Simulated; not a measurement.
# FeF3, r2SCAN: a self-consistent calculation at fixed positions

Program: an electronic-structure code (development build), plane waves with its own PAW datasets. The cell is a known structure type with other elements put in, at an estimated volume. It was generated, and needn't be a real material.

## Input

Lengths are in Å, energies in eV and positions fractional. Keys for the starting density, mixing and convergence are left out.

```yaml
crystal:
  lattice:
    - [3.78546695, 0.0, 0.0]
    - [0.0, 3.78546695, 0.0]
    - [0.0, 0.0, 3.78546695]
  atoms:
    - { symbol: Fe, position: [0.0, 0.0, 0.0], spin: 4.0 }
    - { symbol: F, position: [0.5, 0.0, 0.0] }
    - { symbol: F, position: [0.0, 0.5, 0.0] }
    - { symbol: F, position: [0.0, 0.0, 0.5] }
kpoints:
  mp_grid: { grid: [5, 5, 5], shift: [0.5, 0.5, 0.5] }
magnetization:
  spin_polarized: true
scf:
  occupations: { method: gaussian, width: 0.0491 }
hamiltonian:
  pseudopotentials: { kind: paw }
  xc: r2scan
basis:
  ecutwfc: 500
```

## Result

- Free energy: -6916.6028 eV per cell, -1729.1507 eV per atom (its zero depends on the PAW datasets)
- Energy extrapolated to zero smearing: -6916.6028 eV per cell
- Valence electrons: 37
- k-points at the start of the run: 10
- Spin: collinear
- Total spin moment of the cell: about 5.0 μB

Electrons near each atom are the smooth valence density's integral over a sphere (radii in Å: Fe 1.40, F 0.96). The spheres may overlap, only waves up to 11 Å⁻¹ are summed, and the values aren't ionic charges. The spin moments are the program's own, from other spheres that don't overlap.

| Atom | Electrons | Spin moment, μB |
|---|---|---|
| Fe 1 | 16.28 | 4.05 |
| F 2 | 6.80 | 0.19 |
| F 3 | 6.80 | 0.19 |
| F 4 | 6.80 | 0.19 |

Long-wave Fourier components of the smooth valence density, as its integral over the cell times exp(-iG·r), in electrons:

| h k l | d, Å | Re | Im |
|---|---|---|---|
| 0 0 1 | 3.785 | 18.3 | 0.00 |
| 0 1 0 | 3.785 | 18.3 | 0.00 |
| 1 0 0 | 3.785 | 18.3 | 0.00 |
| 0 1 1 | 2.677 | 5.21 | 0.00 |
| 0 1 -1 | 2.677 | 5.21 | 0.00 |
| 1 0 1 | 2.677 | 5.21 | 0.00 |
| 1 0 -1 | 2.677 | 5.21 | 0.00 |
| 1 1 0 | 2.677 | 5.21 | 0.00 |
| 1 -1 0 | 2.677 | 5.21 | 0.00 |
| 1 1 1 | 2.186 | -4.13 | 0.00 |
| 1 1 -1 | 2.186 | -4.13 | 0.00 |
| 1 -1 1 | 2.186 | -4.13 | 0.00 |
| 1 -1 -1 | 2.186 | -4.13 | 0.00 |
| 0 0 2 | 1.893 | 19.3 | 0.00 |

This state isn't known to be the ground state.
